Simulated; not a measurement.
# RhGa2Li, PBEsol: a self-consistent calculation at fixed positions

Program: an electronic-structure code (development build), plane waves with its own PAW datasets. The cell is strained, with displaced atoms. It was generated, and needn't be a real material.

## Input

Lengths are in Å, energies in eV and positions fractional. Keys for the starting density, mixing and convergence are left out.

```yaml
crystal:
  lattice:
    - [0.011626, 2.927242, 2.883262]
    - [2.934725, 0.033707, 2.86118]
    - [3.031442, 3.001878, -0.06301]
  atoms:
    - { symbol: Rh, position: [0.47596, 0.562525, 0.466646] }
    - { symbol: Ga, position: [0.324067, 0.195527, 0.276824] }
    - { symbol: Ga, position: [0.748351, 0.767645, 0.72946] }
    - { symbol: Li, position: [0.99969, 0.991511, 0.018416] }
kpoints:
  mp_grid: { grid: [5, 5, 5], shift: [0.0, 0.0, 0.5] }
magnetization:
  spin_polarized: false
scf:
  occupations: { method: fermi_dirac, width: 0.1155 }
  lower_state_search: "off"
hamiltonian:
  pseudopotentials: { kind: paw }
  xc: pbesol
basis:
  ecutwfc: 420
```

## Result

- Free energy: -14029.2878 eV per cell, -3507.3219 eV per atom (its zero depends on the PAW datasets)
- Energy extrapolated to zero smearing: -14029.2575 eV per cell
- Valence electrons: 46
- k-points at the start of the run: 63
- Spin: not polarised

Electrons near each atom are the smooth valence density's integral over a sphere (radii in Å: Rh 1.40, Ga 1.40, Li 1.40). The spheres may overlap, only waves up to 11 Å⁻¹ are summed, and the values aren't ionic charges.

| Atom | Electrons |
|---|---|
| Rh 1 | 16.78 |
| Ga 2 | 12.69 |
| Ga 3 | 12.40 |
| Li 4 | 3.39 |

Long-wave Fourier components of the smooth valence density, as its integral over the cell times exp(-iG·r), in electrons:

| h k l | d, Å | Re | Im |
|---|---|---|---|
| 0 0 1 | 3.487 | -12.6 | -2.72 |
| 1 1 1 | 3.389 | -6.72 | -0.15 |
| 1 0 0 | 3.373 | -14.0 | -0.77 |
| 0 1 0 | 3.339 | -4.48 | 5.17 |
| 0 1 1 | 2.975 | -5.56 | -3.84 |
| 1 0 1 | 2.946 | -4.39 | 7.66 |
| 1 1 0 | 2.903 | -5.72 | -0.42 |
| 1 1 2 | 2.132 | 22.3 | -1.08 |
| 1 0 -1 | 2.108 | 22.7 | -3.22 |
| 0 1 -1 | 2.081 | 20.4 | -1.92 |
| 1 -1 0 | 2.056 | 19.2 | -0.76 |
| 2 1 1 | 2.054 | 20.5 | -3.86 |
| 1 2 1 | 2.049 | 21.7 | -3.05 |
| 0 1 2 | 1.823 | -3.37 | -0.29 |

This state isn't known to be the ground state.
